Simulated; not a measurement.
# As4BrO6K, a composed functional: a self-consistent calculation at fixed positions

Program: an electronic-structure code (development build), plane waves with its own PAW datasets. The cell is a known structure type with other elements put in, at an estimated volume, with no exact symmetry. It was generated, and needn't be a real material.

## Input

Lengths are in Å, energies in eV and positions fractional. Keys for the starting density, mixing and convergence are left out.

```yaml
crystal:
  lattice:
    - [2.67797235, 4.56098656, -0.00900422]
    - [-2.64557312, 4.54228051, -0.02006739]
    - [0.0188655, -0.02862314, 9.21365367]
  atoms:
    - { symbol: As, position: [0.335867, 0.33039, 0.210712] }
    - { symbol: As, position: [0.682146, 0.666554, 0.202746] }
    - { symbol: As, position: [0.353638, 0.335425, 0.791387] }
    - { symbol: As, position: [0.664984, 0.671458, 0.792104] }
    - { symbol: Br, position: [0.006731, 0.989556, 0.000768] }
    - { symbol: O, position: [0.50641, 0.500258, 0.320863] }
    - { symbol: O, position: [0.495847, 0.002064, 0.321291] }
    - { symbol: O, position: [0.990494, 0.507885, 0.317285] }
    - { symbol: O, position: [0.017141, 0.485617, 0.680598] }
    - { symbol: O, position: [0.502309, 0.993097, 0.69285] }
    - { symbol: O, position: [0.483835, 0.514189, 0.682485] }
    - { symbol: K, position: [0.994932, 0.012328, 0.494077] }
kpoints:
  mp_grid: { grid: [4, 4, 2], shift: [0.0, 0.0, 0.5] }
magnetization:
  spin_polarized: false
scf:
  occupations: { method: methfessel_paxton, width: 0.1738 }
  lower_state_search: "off"
hamiltonian:
  pseudopotentials: { kind: paw }
  xc:
    exchange: { pbe: { weight: 1.0, kappa: 0.791, mu: 0.1394 } }
    correlation: pbesol
basis:
  ecutwfc: 420
```

## Result

- Free energy: -26925.1477 eV per cell, -2243.7623 eV per atom (its zero depends on the PAW datasets)
- Energy extrapolated to zero smearing: -26925.1477 eV per cell
- Valence electrons: 112
- k-points at the start of the run: 16
- Spin: not polarised

Electrons near each atom are the smooth valence density's integral over a sphere (radii in Å: As 1.40, Br 1.40, O 0.95, K 1.40). The spheres may overlap, only waves up to 11 Å⁻¹ are summed, and the values aren't ionic charges.

| Atom | Electrons |
|---|---|
| As 1 | 14.78 |
| As 2 | 14.76 |
| As 3 | 15.12 |
| As 4 | 14.92 |
| Br 5 | 6.01 |
| O 6 | 5.67 |
| O 7 | 5.70 |
| O 8 | 5.74 |
| O 9 | 5.66 |
| O 10 | 5.81 |
| O 11 | 5.79 |
| K 12 | 7.77 |

Long-wave Fourier components of the smooth valence density, as its integral over the cell times exp(-iG·r), in electrons:

| h k l | d, Å | Re | Im |
|---|---|---|---|
| 0 0 1 | 9.213 | -1.26 | -0.04 |
| 1 0 0 | 4.610 | -23.9 | 0.77 |
| 0 0 2 | 4.607 | -50.9 | 0.81 |
| 0 1 0 | 4.581 | -23.0 | 0.36 |
| 1 1 0 | 4.551 | -23.0 | 0.95 |
| 1 0 1 | 4.123 | -3.13 | -1.82 |
| 1 0 -1 | 4.122 | -5.13 | 3.35 |
| 0 1 -1 | 4.113 | -2.94 | 1.31 |
| 0 1 1 | 4.091 | -3.95 | 1.02 |
| 1 1 -1 | 4.091 | -3.65 | -1.31 |
| 1 1 1 | 4.071 | -4.49 | 2.13 |
| 0 1 -2 | 3.259 | 31.2 | -1.09 |
| 1 0 2 | 3.259 | 32.8 | -1.44 |
| 1 0 -2 | 3.258 | 33.5 | 1.21 |

This state isn't known to be the ground state.
